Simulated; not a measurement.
# SrHRuGa, PBE: a self-consistent calculation at fixed positions

Program: an electronic-structure code (development build), plane waves with its own PAW datasets. The cell is a known structure type with other elements put in, then strained and with its atoms displaced. It was generated, and needn't be a real material.

## Input

Lengths are in Å, energies in eV and positions fractional. Keys for the starting density, mixing and convergence are left out.

```yaml
crystal:
  lattice:
    - [4.076746, 0.028183, -0.033518]
    - [-2.013966, 3.570343, -0.040976]
    - [-0.039448, -0.078462, 4.937301]
  atoms:
    - { symbol: Sr, position: [0.998736, 0.984654, 0.999988] }
    - { symbol: H, position: [0.661173, 0.354728, 0.909624] }
    - { symbol: Ru, position: [0.327271, 0.628968, 0.433427] }
    - { symbol: Ga, position: [0.667881, 0.32718, 0.553117] }
kpoints:
  mp_grid: { grid: [5, 5, 4], shift: [0.0, 0.5, 0.0] }
magnetization:
  spin_polarized: false
scf:
  occupations: { method: fermi_dirac }
  lower_state_search: "off"
hamiltonian:
  pseudopotentials: { kind: paw }
  xc: pbe
basis:
  ecutwfc: 420
```

## Result

- Free energy: -13221.3183 eV per cell, -3305.3296 eV per atom (its zero depends on the PAW datasets)
- Energy extrapolated to zero smearing: -13221.2689 eV per cell
- Valence electrons: 40
- k-points at the start of the run: 51
- Spin: not polarised

Electrons near each atom are the smooth valence density's integral over a sphere (radii in Å: Sr 1.40, H 0.66, Ru 1.40, Ga 1.40). The spheres may overlap, only waves up to 11 Å⁻¹ are summed, and the values aren't ionic charges.

| Atom | Electrons |
|---|---|
| Sr 1 | 8.11 |
| H 2 | 0.68 |
| Ru 3 | 15.17 |
| Ga 4 | 12.44 |

Long-wave Fourier components of the smooth valence density, as its integral over the cell times exp(-iG·r), in electrons:

| h k l | d, Å | Re | Im |
|---|---|---|---|
| 0 0 1 | 4.935 | -14.7 | -1.20 |
| 0 1 0 | 3.583 | -7.31 | -0.78 |
| 1 0 0 | 3.563 | -4.96 | -0.54 |
| 1 -1 0 | 3.523 | -3.62 | 0.97 |
| 0 1 -1 | 2.944 | 8.42 | 0.08 |
| 1 0 -1 | 2.931 | 18.7 | 0.71 |
| 1 -1 1 | 2.870 | 17.7 | -2.45 |
| 1 -1 -1 | 2.865 | 5.01 | -1.48 |
| 0 1 1 | 2.856 | 19.2 | 2.22 |
| 1 0 1 | 2.849 | 5.94 | 0.90 |
| 0 0 2 | 2.467 | 15.4 | 1.32 |
| 1 1 0 | 2.073 | 16.1 | 2.12 |
| 0 1 -2 | 2.063 | 3.71 | -0.57 |
| 1 0 -2 | 2.057 | -9.59 | 1.65 |

This state isn't known to be the ground state.
